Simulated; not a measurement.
# Na6B6F24, PBE: a self-consistent calculation at fixed positions

Program: an electronic-structure code (development build), plane waves with its own PAW datasets. The cell is a slab in vacuum. It was generated, and needn't be a real material.

## Input

Lengths are in Å, energies in eV and positions fractional. Keys for the starting density, mixing and convergence are left out.

```yaml
crystal:
  lattice:
    - [4.624785, 0.0, 0.0]
    - [-0.031417, -6.787418, 0.0]
    - [0.0, 0.0, 26.455771]
  atoms:
    - { symbol: Na, position: [0.322721, 0.742887, 0.001624] }
    - { symbol: Na, position: [0.251704, 0.76532, 0.185167] }
    - { symbol: Na, position: [0.154273, 0.748621, 0.358617] }
    - { symbol: Na, position: [0.62111, 0.257545, 0.060778] }
    - { symbol: Na, position: [0.513699, 0.237207, 0.235824] }
    - { symbol: Na, position: [0.446226, 0.254209, 0.411155] }
    - { symbol: B, position: [0.78422, 0.766667, 0.095606] }
    - { symbol: B, position: [0.722863, 0.757073, 0.275352] }
    - { symbol: B, position: [0.60965, 0.746511, 0.44478] }
    - { symbol: B, position: [0.082178, 0.246815, 0.146332] }
    - { symbol: B, position: [0.00469, 0.257591, 0.331059] }
    - { symbol: B, position: [0.932098, 0.25207, 0.501765] }
    - { symbol: F, position: [0.677859, 0.911885, 0.074463] }
    - { symbol: F, position: [0.578364, 0.920691, 0.243606] }
    - { symbol: F, position: [0.50349, 0.937901, 0.426174] }
    - { symbol: F, position: [0.180752, 0.401704, 0.170931] }
    - { symbol: F, position: [0.11981, 0.425268, 0.347302] }
    - { symbol: F, position: [0.058604, 0.404718, 0.520483] }
    - { symbol: F, position: [0.209985, 0.09346, 0.173749] }
    - { symbol: F, position: [0.127863, 0.08364, 0.351962] }
    - { symbol: F, position: [0.046428, 0.08873, 0.524776] }
    - { symbol: F, position: [0.673898, 0.598889, 0.070951] }
    - { symbol: F, position: [0.591137, 0.594864, 0.248993] }
    - { symbol: F, position: [0.501404, 0.581895, 0.424613] }
    - { symbol: F, position: [0.074979, 0.765146, 0.088281] }
    - { symbol: F, position: [0.989891, 0.74969, 0.260637] }
    - { symbol: F, position: [0.912945, 0.75363, 0.438058] }
    - { symbol: F, position: [0.778235, 0.245886, 0.157196] }
    - { symbol: F, position: [0.703539, 0.233893, 0.32998] }
    - { symbol: F, position: [0.597731, 0.245816, 0.510009] }
    - { symbol: F, position: [0.155346, 0.260559, 0.103427] }
    - { symbol: F, position: [0.082582, 0.258314, 0.276273] }
    - { symbol: F, position: [0.965052, 0.26249, 0.449021] }
    - { symbol: F, position: [0.750853, 0.746379, 0.142764] }
    - { symbol: F, position: [0.681797, 0.726443, 0.317396] }
    - { symbol: F, position: [0.557202, 0.748179, 0.496885] }
kpoints:
  mp_grid: { grid: [4, 3, 1], shift: [0.0, 0.0, 0.0] }
magnetization:
  spin_polarized: false
scf:
  occupations: { method: fermi_dirac }
  lower_state_search: "off"
hamiltonian:
  pseudopotentials: { kind: paw }
  xc: pbe
basis:
  ecutwfc: 420
```

## Result

- Free energy: -29280.9560 eV per cell, -813.3599 eV per atom (its zero depends on the PAW datasets)
- Energy extrapolated to zero smearing: -29280.8257 eV per cell
- Valence electrons: 240
- k-points at the start of the run: 7
- Spin: not polarised

Electrons near each atom are the smooth valence density's integral over a sphere (radii in Å: Na 1.40, B 1.15, F 0.96). The spheres may overlap, only waves up to 11 Å⁻¹ are summed, and the values aren't ionic charges.

| Atom | Electrons |
|---|---|
| Na 1 | 8.12 |
| Na 2 | 8.25 |
| Na 3 | 8.27 |
| Na 4 | 8.17 |
| Na 5 | 8.33 |
| Na 6 | 8.31 |
| B 7 | 8.11 |
| B 8 | 7.70 |
| B 9 | 6.07 |
| B 10 | 7.80 |
| B 11 | 6.00 |
| B 12 | 6.28 |
| F 13 | 6.98 |
| F 14 | 6.78 |
| F 15 | 6.79 |
| F 16 | 6.93 |
| F 17 | 6.89 |
| F 18 | 6.86 |
| F 19 | 6.87 |
| F 20 | 6.83 |
| F 21 | 6.77 |
| F 22 | 6.86 |
| F 23 | 6.85 |
| F 24 | 6.88 |
| F 25 | 6.89 |
| F 26 | 6.93 |
| F 27 | 6.82 |
| F 28 | 6.82 |
| F 29 | 6.83 |
| F 30 | 6.65 |
| F 31 | 7.02 |
| F 32 | 6.80 |
| F 33 | 6.83 |
| F 34 | 6.95 |
| F 35 | 7.05 |
| F 36 | 6.77 |

Long-wave Fourier components of the smooth valence density, as its integral over the cell times exp(-iG·r), in electrons:

| h k l | d, Å | Re | Im |
|---|---|---|---|
| 0 0 1 | 26.456 | -25.7 | -141 |
| 0 0 2 | 13.228 | 10.7 | -4.38 |
| 0 0 3 | 8.819 | -25.1 | -35.6 |
| 0 1 0 | 6.787 | 0.95 | -1.13 |
| 0 0 4 | 6.614 | 7.36 | -5.22 |
| 0 1 1 | 6.574 | 1.82 | 16.4 |
| 0 1 -1 | 6.574 | -0.78 | 18.2 |
| 0 1 2 | 6.039 | -3.78 | -1.95 |
| 0 1 -2 | 6.039 | 1.42 | 2.98 |
| 0 1 3 | 5.379 | 2.03 | 16.9 |
| 0 1 -3 | 5.379 | -8.47 | 15.1 |
| 0 0 5 | 5.291 | -19.9 | -9.33 |
| 0 1 4 | 4.737 | -3.95 | 7.67 |
| 0 1 -4 | 4.737 | 2.83 | 2.72 |

This state isn't known to be the ground state.
